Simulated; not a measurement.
# Se8Ag4Er4, PBE +U: a self-consistent calculation at fixed positions

Program: an electronic-structure code (development build), plane waves with its own PAW datasets. The cell is a slab in vacuum. It was generated, and needn't be a real material.

## Input

Lengths are in Å, energies in eV and positions fractional. Keys for the starting density, mixing and convergence are left out.

```yaml
crystal:
  lattice:
    - [14.353549, 0.0, 0.0]
    - [0.313851, 4.317844, 0.0]
    - [0.0, 0.0, 23.01251479]
  atoms:
    - { symbol: Se, position: [0.222821, 0.729946, 0.42213547] }
    - { symbol: Se, position: [0.771567, 0.210223, 0.52103155] }
    - { symbol: Se, position: [0.269327, 0.242084, 0.56769842] }
    - { symbol: Se, position: [0.72783, 0.756512, 0.36936424] }
    - { symbol: Ag, position: [0.374818, 0.977667, 0.47978589] }
    - { symbol: Ag, position: [0.617308, 0.497458, 0.45763354] }
    - { symbol: Ag, position: [0.116894, 0.959218, 0.63063576] }
    - { symbol: Ag, position: [0.873373, 0.455338, 0.60212714] }
    - { symbol: Se, position: [0.022324, 0.689465, 0.53831943] }
    - { symbol: Se, position: [0.973997, 0.208552, 0.40495052] }
    - { symbol: Se, position: [0.476117, 0.259856, 0.39015222] }
    - { symbol: Se, position: [0.525949, 0.750662, 0.54805525] }
    - { symbol: Er, position: [0.124069, 0.200555, 0.48206768], spin: 3.0 }
    - { symbol: Er, position: [0.865578, 0.71935, 0.45985848], spin: -3.0 }
    - { symbol: Er, position: [0.363521, 0.723242, 0.62971736], spin: -3.0 }
    - { symbol: Er, position: [0.621355, 0.241668, 0.60841284], spin: 3.0 }
kpoints:
  mp_grid: { grid: [2, 4, 1], shift: [0.0, 0.5, 0.0] }
magnetization:
  spin_polarized: true
scf:
  occupations: { method: gaussian, width: 0.0243 }
hamiltonian:
  pseudopotentials: { kind: paw }
  xc: pbe
  hubbard:
    sites: [{ species: Er, l: f, u_eff: 5.55 }]
    projectors: all-electron-ortho-atomic
efield:
  axis: 3
  dipole_correction: true
basis:
  ecutwfc: 420
```

## Result

- Free energy: -122468.3039 eV per cell, -7654.2690 eV per atom (its zero depends on the PAW datasets)
- Energy extrapolated to zero smearing: -122468.3038 eV per cell
- Valence electrons: 292
- k-points at the start of the run: 4
- Spin: collinear

Electrons near each atom are the smooth valence density's integral over a sphere (radii in Å: Se 1.40, Ag 1.40, Er 1.40). The spheres may overlap, only waves up to 11 Å⁻¹ are summed, and the values aren't ionic charges. The spin moments are the program's own, from other spheres that don't overlap.

| Atom | Electrons | Spin moment, μB |
|---|---|---|
| Se 1 | 14.87 | -0.16 |
| Se 2 | 15.04 | -0.02 |
| Se 3 | 15.00 | -0.02 |
| Se 4 | 14.70 | -0.58 |
| Ag 5 | 17.86 | -0.06 |
| Ag 6 | 17.87 | -0.09 |
| Ag 7 | 17.80 | 0.00 |
| Ag 8 | 17.87 | 0.00 |
| Se 9 | 15.03 | -0.01 |
| Se 10 | 14.97 | -0.05 |
| Se 11 | 14.59 | -0.83 |
| Se 12 | 15.04 | -0.04 |
| Er 13 | 19.75 | 2.96 |
| Er 14 | 19.69 | -2.98 |
| Er 15 | 19.98 | -2.04 |
| Er 16 | 19.99 | 2.01 |

Long-wave Fourier components of the smooth valence density, as the integral over the cell of the density times exp(-iG·r), in electrons:

| h k l | d, Å | Re | Im |
|---|---|---|---|
| 0 0 1 | 23.012 | -250 | 18.2 |
| 1 0 0 | 14.316 | 0.65 | 0.25 |
| 1 0 1 | 12.156 | 12.5 | -2.62 |
| 1 0 -1 | 12.156 | -18.8 | 1.08 |
| 0 0 2 | 11.506 | 148 | -22.5 |
| 1 0 2 | 8.969 | -9.42 | 5.81 |
| 1 0 -2 | 8.969 | 26.9 | -2.62 |
| 0 0 3 | 7.671 | -36.1 | 9.00 |
| 2 0 0 | 7.158 | -1.31 | -1.45 |
| 2 0 1 | 6.835 | 1.61 | 0.70 |
| 2 0 -1 | 6.835 | -1.02 | 1.47 |
| 1 0 3 | 6.761 | -7.98 | -8.24 |
| 1 0 -3 | 6.761 | -18.7 | 5.60 |
| 2 0 2 | 6.078 | -0.78 | 0.86 |

This state isn't known to be the ground state. An open f shell has many self-consistent states, and a run often ends in a higher one.
